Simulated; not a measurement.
# Ru2Si2Ho, PBE: a self-consistent calculation at fixed positions

Program: an electronic-structure code (development build), plane waves with its own PAW datasets. The cell is strained, with displaced atoms. It was generated, and needn't be a real material.

## Input

Lengths are in Å, energies in eV and positions fractional. Keys for the starting density, mixing and convergence are left out.

```yaml
crystal:
  lattice:
    - [0.01612, 4.127082, 0.131988]
    - [4.118597, 0.01612, -0.059764]
    - [2.135906, 1.920214, -4.743054]
  atoms:
    - { symbol: Ru, position: [0.792763, 0.252102, 0.445208] }
    - { symbol: Ru, position: [0.287795, 0.73297, 0.521437] }
    - { symbol: Si, position: [0.347805, 0.39479, 0.246732] }
    - { symbol: Si, position: [0.622251, 0.641164, 0.726607] }
    - { symbol: Ho, position: [0.005296, 0.947766, 0.018238] }
kpoints:
  mp_grid: { grid: [5, 5, 4], shift: [0.5, 0.0, 0.5] }
magnetization:
  spin_polarized: false
scf:
  occupations: { method: fermi_dirac }
  lower_state_search: "off"
hamiltonian:
  pseudopotentials: { kind: paw }
  xc: pbe
basis:
  ecutwfc: 420
```

## Result

- Free energy: -24348.1234 eV per cell, -4869.6247 eV per atom (its zero depends on the PAW datasets)
- Energy extrapolated to zero smearing: -24347.7595 eV per cell
- Valence electrons: 61
- k-points at the start of the run: 50
- Spin: not polarised

Electrons near each atom are the smooth valence density's integral over a sphere (radii in Å: Ru 1.40, Si 1.40, Ho 1.40). The spheres may overlap, only waves up to 11 Å⁻¹ are summed, and the values aren't ionic charges.

| Atom | Electrons |
|---|---|
| Ru 1 | 15.60 |
| Ru 2 | 15.65 |
| Si 3 | 4.18 |
| Si 4 | 4.44 |
| Ho 5 | 19.03 |

Long-wave Fourier components of the smooth valence density, as its integral over the cell times exp(-iG·r), in electrons:

| h k l | d, Å | Re | Im |
|---|---|---|---|
| 0 0 1 | 4.770 | -8.39 | -4.66 |
| 1 0 0 | 3.874 | 13.7 | -0.88 |
| 0 1 1 | 3.821 | 8.73 | 2.77 |
| 0 1 0 | 3.741 | 10.7 | 5.25 |
| 1 0 1 | 3.698 | 17.8 | -3.50 |
| 1 1 1 | 2.926 | -3.44 | 4.50 |
| 1 -1 0 | 2.899 | -3.60 | 1.40 |
| 1 0 -1 | 2.599 | 9.31 | 2.52 |
| 0 1 2 | 2.553 | 19.4 | 2.96 |
| 1 -1 -1 | 2.553 | 26.2 | -9.36 |
| 1 1 0 | 2.522 | 27.0 | 0.10 |
| 0 1 -1 | 2.482 | 16.0 | 4.55 |
| 1 1 2 | 2.467 | 25.9 | 0.74 |
| 1 0 2 | 2.443 | 4.95 | -2.42 |

This state isn't known to be the ground state.
